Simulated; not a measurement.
# Au4I4, a composed functional: a self-consistent calculation at fixed positions

Program: an electronic-structure code (development build), plane waves with its own PAW datasets. The cell is strained, with displaced atoms. It was generated, and needn't be a real material.

## Input

Lengths are in Å, energies in eV and positions fractional. Keys for the starting density, mixing and convergence are left out.

```yaml
crystal:
  lattice:
    - [4.511366, -0.030147, -0.037728]
    - [-0.030147, 4.368497, -0.098595]
    - [-0.119081, -0.311196, 13.346804]
  atoms:
    - { symbol: Au, position: [0.023371, 0.03864, 0.003196] }
    - { symbol: Au, position: [0.499947, 0.06848, 0.495533] }
    - { symbol: Au, position: [0.50693, 0.473114, 0.980706] }
    - { symbol: Au, position: [0.981969, 0.552077, 0.512607] }
    - { symbol: I, position: [0.270407, 0.317461, 0.158824] }
    - { symbol: I, position: [0.29765, 0.271583, 0.654237] }
    - { symbol: I, position: [0.776071, 0.717141, 0.344717] }
    - { symbol: I, position: [0.728359, 0.775534, 0.845223] }
kpoints:
  mp_grid: { grid: [4, 4, 2], shift: [0.5, 0.0, 0.5] }
magnetization:
  spin_polarized: false
scf:
  occupations: { method: gaussian, width: 0.0176 }
  lower_state_search: "off"
hamiltonian:
  pseudopotentials: { kind: paw }
  xc: { exchange: r2scan, correlation: pbe }
basis:
  ecutwfc: 500
```

## Result

- Free energy: -82757.0871 eV per cell, -10344.6359 eV per atom (its zero depends on the PAW datasets)
- Energy extrapolated to zero smearing: -82757.0871 eV per cell
- Valence electrons: 144
- k-points at the start of the run: 16
- Spin: not polarised

Electrons near each atom are the smooth valence density's integral over a sphere (radii in Å: Au 1.40, I 1.40). The spheres may overlap, only waves up to 11 Å⁻¹ are summed, and the values aren't ionic charges.

| Atom | Electrons |
|---|---|
| Au 1 | 17.81 |
| Au 2 | 17.85 |
| Au 3 | 17.84 |
| Au 4 | 17.81 |
| I 5 | 15.12 |
| I 6 | 15.18 |
| I 7 | 15.12 |
| I 8 | 15.16 |

Long-wave Fourier components of the smooth valence density, as its integral over the cell times exp(-iG·r), in electrons:

| h k l | d, Å | Re | Im |
|---|---|---|---|
| 0 0 1 | 13.335 | -0.42 | 2.50 |
| 0 0 2 | 6.667 | 44.9 | 1.89 |
| 1 0 0 | 4.511 | -5.42 | 0.52 |
| 0 0 3 | 4.445 | -0.75 | 7.97 |
| 0 1 0 | 4.365 | -8.43 | -6.69 |
| 1 0 -1 | 4.296 | 0.05 | 2.32 |
| 1 0 1 | 4.250 | -1.66 | -8.48 |
| 0 1 -1 | 4.206 | 0.88 | -6.90 |
| 0 1 1 | 4.093 | 1.38 | -0.35 |
| 1 0 -2 | 3.767 | 45.0 | 2.20 |
| 0 1 -2 | 3.731 | 43.5 | -11.2 |
| 1 0 2 | 3.705 | -41.1 | -1.41 |
| 0 1 2 | 3.577 | -37.4 | -2.42 |
| 0 0 4 | 3.334 | 17.3 | 2.99 |

This state isn't known to be the ground state.
